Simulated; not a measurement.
# VO, r2SCAN: a self-consistent calculation at fixed positions

Program: an electronic-structure code (development build), plane waves with its own PAW datasets. The cell is a known structure type with other elements put in, at an estimated volume. It was generated, and needn't be a real material.

## Input

Lengths are in Å, energies in eV and positions fractional. Keys for the starting density, mixing and convergence are left out.

```yaml
crystal:
  lattice:
    - [0.0, 2.37626356, 2.37626356]
    - [2.37626356, 0.0, 2.37626356]
    - [2.37626356, 2.37626356, 0.0]
  atoms:
    - { symbol: V, position: [0.0, 0.0, 0.0], spin: 3.0 }
    - { symbol: O, position: [0.25, 0.25, 0.25] }
kpoints:
  mp_grid: { grid: [7, 7, 7], shift: [0.0, 0.0, 0.0] }
magnetization:
  spin_polarized: true
scf:
  occupations: { method: fermi_dirac, width: 0.026 }
hamiltonian:
  pseudopotentials: { kind: paw }
  xc: r2scan
basis:
  ecutwfc: 500
```

## Result

- Free energy: -3486.8322 eV per cell, -1743.4161 eV per atom (its zero depends on the PAW datasets)
- Energy extrapolated to zero smearing: -3486.8309 eV per cell
- Valence electrons: 19
- k-points at the start of the run: 20
- Spin: collinear
- Total spin moment of the cell: about 2.7 μB

Electrons near each atom are the smooth valence density's integral over a sphere (radii in Å: V 1.40, O 0.95). The spheres may overlap, only waves up to 11 Å⁻¹ are summed, and the values aren't ionic charges. The spin moments are the program's own, from other spheres that don't overlap.

| Atom | Electrons | Spin moment, μB |
|---|---|---|
| V 1 | 12.24 | 1.90 |
| O 2 | 5.74 | 0.04 |

Long-wave Fourier components of the smooth valence density, as the integral over the cell of the density times exp(-iG·r), in electrons:

| h k l | d, Å | Re | Im |
|---|---|---|---|
| 0 1 0 | 2.744 | 7.80 | -4.23 |
| 1 0 0 | 2.744 | 7.80 | -4.23 |
| 1 1 1 | 2.744 | 7.80 | 4.23 |
| 0 0 1 | 2.744 | 7.80 | -4.23 |
| 0 1 1 | 2.376 | 3.21 | 0.00 |
| 1 0 1 | 2.376 | 3.21 | 0.00 |
| 1 1 0 | 2.376 | 3.21 | 0.00 |
| 0 1 -1 | 1.680 | 6.86 | 0.00 |
| 1 0 -1 | 1.680 | 6.86 | 0.00 |
| 1 1 2 | 1.680 | 6.86 | 0.00 |
| 1 2 1 | 1.680 | 6.86 | 0.00 |
| 1 -1 0 | 1.680 | 6.86 | 0.00 |
| 2 1 1 | 1.680 | 6.86 | 0.00 |
| 2 2 1 | 1.433 | 3.48 | -1.56 |

This state isn't known to be the ground state.
